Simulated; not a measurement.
# Eu2O2, PBE +U: a self-consistent calculation at fixed positions

Program: an electronic-structure code (development build), plane waves with its own PAW datasets. The cell is a known structure type with other elements put in, at an estimated volume. It was generated, and needn't be a real material.

## Input

Lengths are in Å, energies in eV and positions fractional. Keys for the starting density, mixing and convergence are left out.

```yaml
crystal:
  lattice:
    - [5.10523038, 2.55261519, 2.55261519]
    - [2.55261519, 5.10523038, 2.55261519]
    - [2.55261519, 2.55261519, 5.10523038]
  atoms:
    - { symbol: Eu, position: [0.0, 0.0, 0.0], spin: 7.0 }
    - { symbol: Eu, position: [0.5, 0.5, 0.5], spin: 7.0 }
    - { symbol: O, position: [0.25, 0.25, 0.25] }
    - { symbol: O, position: [0.75, 0.75, 0.75] }
kpoints:
  mp_grid: { grid: [6, 6, 6], shift: [0.5, 0.5, 0.5] }
magnetization:
  spin_polarized: true
scf:
  occupations: { method: fermi_dirac }
hamiltonian:
  pseudopotentials: { kind: paw }
  xc: pbe
  hubbard:
    projectors: all-electron-ortho-atomic
    sites: [{ species: Eu, l: f, u_eff: 4.8 }]
basis:
  ecutwfc: 420
```

## Result

- Free energy: -18673.1376 eV per cell, -4668.2844 eV per atom (its zero depends on the PAW datasets)
- Energy extrapolated to zero smearing: -18673.1297 eV per cell
- Valence electrons: 46
- k-points at the start of the run: 28
- Spin: collinear
- Total spin moment of the cell: about 14.0 μB

Electrons near each atom are the smooth valence density's integral over a sphere (radii in Å: Eu 1.40, O 0.95). The spheres may overlap, only waves up to 11 Å⁻¹ are summed, and the values aren't ionic charges. The spin moments are the program's own, from other spheres that don't overlap.

| Atom | Electrons | Spin moment, μB |
|---|---|---|
| Eu 1 | 14.95 | 6.73 |
| Eu 2 | 14.95 | 6.73 |
| O 3 | 5.63 | -0.08 |
| O 4 | 5.63 | -0.08 |

Long-wave Fourier components of the smooth valence density, as its integral over the cell times exp(-iG·r), in electrons:

| h k l | d, Å | Re | Im |
|---|---|---|---|
| 0 1 1 | 2.947 | 10.4 | 0.00 |
| 1 0 1 | 2.947 | 10.4 | 0.00 |
| 1 1 0 | 2.947 | 10.4 | 0.00 |
| 2 2 2 | 2.947 | 10.4 | 0.00 |
| 1 1 2 | 2.553 | 24.9 | 0.00 |
| 2 1 1 | 2.553 | 24.9 | 0.00 |
| 1 2 1 | 2.553 | 24.9 | 0.00 |
| 0 1 -1 | 1.805 | 15.1 | 0.00 |
| 1 0 -1 | 1.805 | 15.1 | 0.00 |
| 3 2 3 | 1.805 | 15.1 | 0.00 |
| 1 -1 0 | 1.805 | 15.1 | 0.00 |
| 2 3 3 | 1.805 | 15.1 | 0.00 |
| 3 3 2 | 1.805 | 15.1 | 0.00 |
| 0 0 2 | 1.539 | 3.41 | 0.00 |

This state isn't known to be the ground state.
